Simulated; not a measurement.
# SbFe2Na3O6, a composed functional +U: a self-consistent calculation at fixed positions

Program: an electronic-structure code (development build), plane waves with its own PAW datasets. The cell is strained, with displaced atoms. It was generated, and needn't be a real material.

## Input

Lengths are in Å, energies in eV and positions fractional. Keys for the starting density, mixing and convergence are left out.

```yaml
crystal:
  lattice:
    - [2.69134, 4.684412, -0.003486]
    - [2.695341, -4.686724, 0.031029]
    - [1.773264, 0.019344, -5.424546]
  atoms:
    - { symbol: Sb, position: [0.054796, 0.009279, 0.01886] }
    - { symbol: Fe, position: [0.666688, 0.294906, 0.019551] }
    - { symbol: Fe, position: [0.385907, 0.685614, 0.973966] }
    - { symbol: Na, position: [0.45531, 0.450592, 0.497758] }
    - { symbol: Na, position: [0.844558, 0.204142, 0.532902] }
    - { symbol: Na, position: [0.188021, 0.846818, 0.45464] }
    - { symbol: O, position: [0.69285, 0.937126, 0.187216] }
    - { symbol: O, position: [0.089399, 0.389182, 0.797862] }
    - { symbol: O, position: [0.365055, 0.042428, 0.757199] }
    - { symbol: O, position: [0.939871, 0.665438, 0.218655] }
    - { symbol: O, position: [0.789691, 0.785996, 0.801173] }
    - { symbol: O, position: [0.19971, 0.191242, 0.231735] }
kpoints:
  mp_grid: { grid: [4, 4, 4], shift: [0.5, 0.0, 0.0] }
magnetization:
  spin_polarized: false
scf:
  occupations: { method: fermi_dirac }
  lower_state_search: "off"
hamiltonian:
  pseudopotentials: { kind: paw }
  xc: { exchange: r2scan, correlation: pbesol }
  hubbard: { projectors: atomic, sites: [{ species: Fe, l: d, u_eff: 6.46 }] }
basis:
  ecutwfc: 500
```

## Result

- Free energy: -23372.4853 eV per cell, -1947.7071 eV per atom (its zero depends on the PAW datasets)
- Energy extrapolated to zero smearing: -23372.4853 eV per cell
- Valence electrons: 110
- k-points at the start of the run: 32
- Spin: not polarised

Electrons near each atom are the smooth valence density's integral over a sphere (radii in Å: Sb 1.40, Fe 1.40, Na 1.40, O 0.95). The spheres may overlap, only waves up to 11 Å⁻¹ are summed, and the values aren't ionic charges.

| Atom | Electrons |
|---|---|
| Sb 1 | 15.08 |
| Fe 2 | 15.08 |
| Fe 3 | 15.34 |
| Na 4 | 8.50 |
| Na 5 | 8.48 |
| Na 6 | 8.78 |
| O 7 | 5.86 |
| O 8 | 5.74 |
| O 9 | 5.77 |
| O 10 | 5.92 |
| O 11 | 5.74 |
| O 12 | 5.97 |

Eigenvalues of the Hubbard occupation matrices (for one spin):

- Fe 2 3d: 0.12 0.17 1.00 1.00 1.00
- Fe 3 3d: 0.13 0.19 0.99 1.00 1.00

Long-wave Fourier components of the smooth valence density, as its integral over the cell times exp(-iG·r), in electrons:

| h k l | d, Å | Re | Im |
|---|---|---|---|
| 0 0 1 | 5.433 | 24.1 | -1.45 |
| 1 -1 0 | 4.686 | 2.31 | -0.86 |
| 0 1 0 | 4.505 | 7.99 | -2.35 |
| 1 0 0 | 4.493 | 0.84 | -3.53 |
| 1 0 1 | 4.043 | -1.38 | -0.40 |
| 0 1 1 | 4.033 | 4.58 | 0.09 |
| 1 -1 1 | 3.561 | -6.96 | -1.19 |
| 1 -1 -1 | 3.535 | 6.26 | 6.61 |
| 0 1 -1 | 3.089 | 2.08 | 6.82 |
| 1 0 -1 | 3.077 | -5.90 | 7.79 |
| 0 0 2 | 2.717 | 23.5 | -0.31 |
| 1 -2 0 | 2.671 | 8.12 | -10.0 |
| 1 0 2 | 2.667 | -0.35 | -2.47 |
| 2 -1 0 | 2.664 | 5.55 | -11.3 |

This state isn't known to be the ground state.
